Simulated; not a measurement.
# Rb2F6V2, r2SCAN +U: a self-consistent calculation at fixed positions

Program: an electronic-structure code (development build), plane waves with its own PAW datasets. The cell matches entry 4344528 of the Crystallography Open Database, at 1.018 times its volume per atom.

## Input

Lengths are in Å, energies in eV and positions fractional. Keys for the starting density, mixing and convergence are left out.

```yaml
crystal:
  lattice:
    - [4.20678938, 4.20678938, 0.0]
    - [4.20678938, -4.20678938, 0.0]
    - [0.0, 0.0, 4.20678938]
  atoms:
    - { symbol: Rb, position: [0.0, 0.0, 0.0] }
    - { symbol: Rb, position: [0.5, 0.5, 0.0] }
    - { symbol: F, position: [0.0, 0.5, 0.0] }
    - { symbol: F, position: [0.5, 0.0, 0.0] }
    - { symbol: F, position: [0.25, 0.75, 0.5] }
    - { symbol: F, position: [0.75, 0.25, 0.5] }
    - { symbol: F, position: [0.25, 0.25, 0.5] }
    - { symbol: F, position: [0.75, 0.75, 0.5] }
    - { symbol: V, position: [0.0, 0.5, 0.5], spin: 2.0 }
    - { symbol: V, position: [0.5, 0.0, 0.5], spin: -2.0 }
kpoints:
  mp_grid: { grid: [3, 3, 4], shift: [0.5, 0.5, 0.0] }
magnetization:
  spin_polarized: true
scf:
  occupations: { method: fermi_dirac, width: 0.0358 }
hamiltonian:
  pseudopotentials: { kind: paw }
  xc: r2scan
  hubbard:
    projectors: all-electron-ortho-atomic
    sites: [{ species: V, l: d, u_eff: 5.49 }]
basis:
  ecutwfc: 500
```

## Result

- Free energy: -17259.7976 eV per cell, -1725.9798 eV per atom (its zero depends on the PAW datasets)
- Energy extrapolated to zero smearing: -17259.7976 eV per cell
- Valence electrons: 86
- k-points at the start of the run: 9
- Spin: collinear
- Total spin moment of the cell: about 0.0 μB

Electrons near each atom are the smooth valence density's integral over a sphere (radii in Å: Rb 1.40, F 0.96, V 1.40). The spheres may overlap, only waves up to 11 Å⁻¹ are summed, and the values aren't ionic charges. The spin moments are the program's own, from other spheres that don't overlap.

| Atom | Electrons | Spin moment, μB |
|---|---|---|
| Rb 1 | 7.47 | 0.00 |
| Rb 2 | 7.47 | 0.00 |
| F 3 | 6.77 | 0.02 |
| F 4 | 6.77 | -0.02 |
| F 5 | 6.77 | 0.00 |
| F 6 | 6.77 | 0.00 |
| F 7 | 6.77 | 0.00 |
| F 8 | 6.77 | 0.00 |
| V 9 | 12.09 | 2.32 |
| V 10 | 12.09 | -2.32 |

Long-wave Fourier components of the smooth valence density, as its integral over the cell times exp(-iG·r), in electrons:

| h k l | d, Å | Re | Im |
|---|---|---|---|
| 0 0 1 | 4.207 | -20.9 | 0.00 |
| 1 1 0 | 4.207 | -20.9 | 0.00 |
| 1 -1 0 | 4.207 | -20.9 | 0.00 |
| 0 2 0 | 2.975 | 13.8 | 0.00 |
| 1 1 1 | 2.975 | 13.8 | 0.00 |
| 1 1 -1 | 2.975 | 13.8 | 0.00 |
| 1 -1 1 | 2.975 | 13.8 | 0.00 |
| 1 -1 -1 | 2.975 | 13.8 | 0.00 |
| 2 0 0 | 2.975 | 13.8 | 0.00 |
| 0 2 1 | 2.429 | 20.7 | 0.00 |
| 0 2 -1 | 2.429 | 20.7 | 0.00 |
| 2 0 1 | 2.429 | 20.7 | 0.00 |
| 2 0 -1 | 2.429 | 20.7 | 0.00 |
| 0 0 2 | 2.103 | 42.0 | 0.00 |

This state isn't known to be the ground state.
